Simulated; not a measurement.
# Se2O6Pb2SbAg3, PBE: a self-consistent calculation at fixed positions

Program: an electronic-structure code (development build), plane waves with its own PAW datasets. The cell is a stack of two films. It was generated, and needn't be a real material.

## Input

Lengths are in Å, energies in eV and positions fractional. Keys for the starting density, mixing and convergence are left out.

```yaml
crystal:
  lattice:
    - [5.84547, 0.04173, 0.051162]
    - [0.033887, 4.696893, 0.022261]
    - [0.082737, 0.044333, 9.483714]
  atoms:
    - { symbol: Se, position: [0.636569, 0.195927, 0.221442] }
    - { symbol: Se, position: [0.142455, 0.132304, 0.417763] }
    - { symbol: O, position: [0.903283, 0.09339, 0.53039] }
    - { symbol: O, position: [0.416354, 0.229565, 0.105698] }
    - { symbol: O, position: [0.864787, 0.244165, 0.098477] }
    - { symbol: O, position: [0.336999, 0.094581, 0.522642] }
    - { symbol: Pb, position: [0.1346, 0.671607, 0.1121] }
    - { symbol: Pb, position: [0.639744, 0.678664, 0.516844] }
    - { symbol: O, position: [0.10238, 0.549491, 0.386991] }
    - { symbol: O, position: [0.618343, 0.82966, 0.238666] }
    - { symbol: Sb, position: [0.203581, 0.646249, 0.869127] }
    - { symbol: Ag, position: [0.706932, 0.671352, 0.857016] }
    - { symbol: Ag, position: [0.944825, 0.161906, 0.748489] }
    - { symbol: Ag, position: [0.476026, 0.158109, 0.77092] }
kpoints:
  mp_grid: { grid: [3, 4, 2], shift: [0.5, 0.5, 0.0] }
magnetization:
  spin_polarized: false
scf:
  occupations: { method: fermi_dirac }
  lower_state_search: "off"
hamiltonian:
  pseudopotentials: { kind: paw }
  xc: pbe
basis:
  ecutwfc: 420
```

## Result

- Free energy: -67400.4277 eV per cell, -4814.3163 eV per atom (its zero depends on the PAW datasets)
- Energy extrapolated to zero smearing: -67400.3574 eV per cell
- Valence electrons: 168
- k-points at the start of the run: 12
- Spin: not polarised

Electrons near each atom are the smooth valence density's integral over a sphere (radii in Å: Se 1.40, O 0.95, Pb 1.40, Sb 1.40, Ag 1.40). The spheres may overlap, only waves up to 11 Å⁻¹ are summed, and the values aren't ionic charges.

| Atom | Electrons |
|---|---|
| Se 1 | 16.46 |
| Se 2 | 16.74 |
| O 3 | 5.71 |
| O 4 | 5.68 |
| O 5 | 5.61 |
| O 6 | 5.95 |
| Pb 7 | 12.03 |
| Pb 8 | 11.72 |
| O 9 | 5.48 |
| O 10 | 5.65 |
| Sb 11 | 13.34 |
| Ag 12 | 17.97 |
| Ag 13 | 18.06 |
| Ag 14 | 17.99 |

Long-wave Fourier components of the smooth valence density, as its integral over the cell times exp(-iG·r), in electrons:

| h k l | d, Å | Re | Im |
|---|---|---|---|
| 0 0 1 | 9.482 | 3.50 | 16.4 |
| 1 0 0 | 5.844 | -0.82 | 7.40 |
| 1 0 1 | 5.014 | -11.0 | 3.62 |
| 1 0 -1 | 4.937 | 0.55 | 3.53 |
| 0 0 2 | 4.741 | -20.9 | 16.1 |
| 0 1 0 | 4.696 | 13.4 | -17.5 |
| 0 1 1 | 4.224 | -20.5 | 14.6 |
| 0 1 -1 | 4.193 | -15.1 | 11.5 |
| 1 0 2 | 3.714 | 20.3 | -12.9 |
| 1 1 0 | 3.687 | -5.35 | 0.40 |
| 1 0 -2 | 3.651 | 5.45 | -21.8 |
| 1 -1 0 | 3.636 | -1.11 | 1.24 |
| 1 1 1 | 3.457 | 18.8 | 23.0 |
| 1 1 -1 | 3.415 | -5.09 | 27.9 |

This state isn't known to be the ground state.
